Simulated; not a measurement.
# Pt4Ge8, PBE with spin-orbit coupling: a self-consistent calculation at fixed positions

Program: an electronic-structure code (development build), plane waves with its own PAW datasets. The cell is a known structure type with other elements put in, then strained and with its atoms displaced. It was generated, and needn't be a real material.

## Input

Lengths are in Å, energies in eV and positions fractional. Keys for the starting density, mixing and convergence are left out.

```yaml
crystal:
  lattice:
    - [5.658806, 0.03007, -0.008624]
    - [0.03007, 5.667575, 0.015549]
    - [-0.008624, 0.015549, 5.67636]
  atoms:
    - { symbol: Pt, position: [0.029548, 0.985722, 0.01387] }
    - { symbol: Pt, position: [0.515677, 0.974661, 0.512647] }
    - { symbol: Pt, position: [0.492282, 0.493298, 0.0068] }
    - { symbol: Pt, position: [0.005733, 0.490961, 0.492929] }
    - { symbol: Ge, position: [0.40871, 0.393168, 0.375287] }
    - { symbol: Ge, position: [0.157365, 0.663729, 0.854743] }
    - { symbol: Ge, position: [0.872043, 0.092024, 0.642224] }
    - { symbol: Ge, position: [0.639351, 0.882503, 0.123812] }
    - { symbol: Ge, position: [0.639964, 0.609112, 0.600245] }
    - { symbol: Ge, position: [0.882975, 0.358786, 0.122318] }
    - { symbol: Ge, position: [0.128504, 0.883139, 0.381658] }
    - { symbol: Ge, position: [0.381432, 0.141848, 0.904137] }
kpoints:
  mp_grid: { grid: [3, 3, 3], shift: [0.5, 0.5, 0.5] }
magnetization:
  noncollinear: true
  spin_orbit: true
scf:
  occupations: { method: gaussian, width: 0.2903 }
hamiltonian:
  pseudopotentials: { kind: paw_fr }
  xc: pbe
basis:
  ecutwfc: 420
```

## Result

- Free energy: -84586.7422 eV per cell, -7048.8952 eV per atom (its zero depends on the PAW datasets)
- Energy extrapolated to zero smearing: -84586.6412 eV per cell
- Valence electrons: 184
- k-points at the start of the run: 14
- Spin: spinor wavefunctions, with every site's spin moment under 0.01 μB

Electrons near each atom are the smooth valence density's integral over a sphere (radii in Å: Pt 1.40, Ge 1.40). The spheres may overlap, only waves up to 11 Å⁻¹ are summed, and the values aren't ionic charges.

| Atom | Electrons |
|---|---|
| Pt 1 | 17.97 |
| Pt 2 | 17.68 |
| Pt 3 | 17.86 |
| Pt 4 | 17.62 |
| Ge 5 | 13.66 |
| Ge 6 | 13.71 |
| Ge 7 | 13.55 |
| Ge 8 | 13.44 |
| Ge 9 | 13.84 |
| Ge 10 | 13.37 |
| Ge 11 | 13.65 |
| Ge 12 | 13.77 |

Long-wave Fourier components of the smooth valence density, as its integral over the cell times exp(-iG·r), in electrons:

| h k l | d, Å | Re | Im |
|---|---|---|---|
| 0 0 1 | 5.676 | -0.23 | -2.14 |
| 0 1 0 | 5.667 | 2.79 | 3.68 |
| 1 0 0 | 5.659 | -2.40 | -0.78 |
| 1 1 0 | 4.026 | 8.79 | 2.01 |
| 0 1 1 | 4.022 | 1.68 | -3.03 |
| 1 0 -1 | 4.014 | -2.07 | -6.65 |
| 1 0 1 | 4.001 | 0.73 | -5.71 |
| 0 1 -1 | 3.999 | 7.10 | -7.67 |
| 1 -1 0 | 3.983 | 3.52 | -1.08 |
| 1 1 1 | 3.286 | 14.6 | 3.11 |
| 1 1 -1 | 3.281 | 21.9 | 0.83 |
| 1 -1 -1 | 3.270 | 17.0 | -1.13 |
| 1 -1 1 | 3.251 | 16.0 | -6.71 |
| 0 0 2 | 2.838 | 44.1 | -3.64 |

This state isn't known to be the ground state.
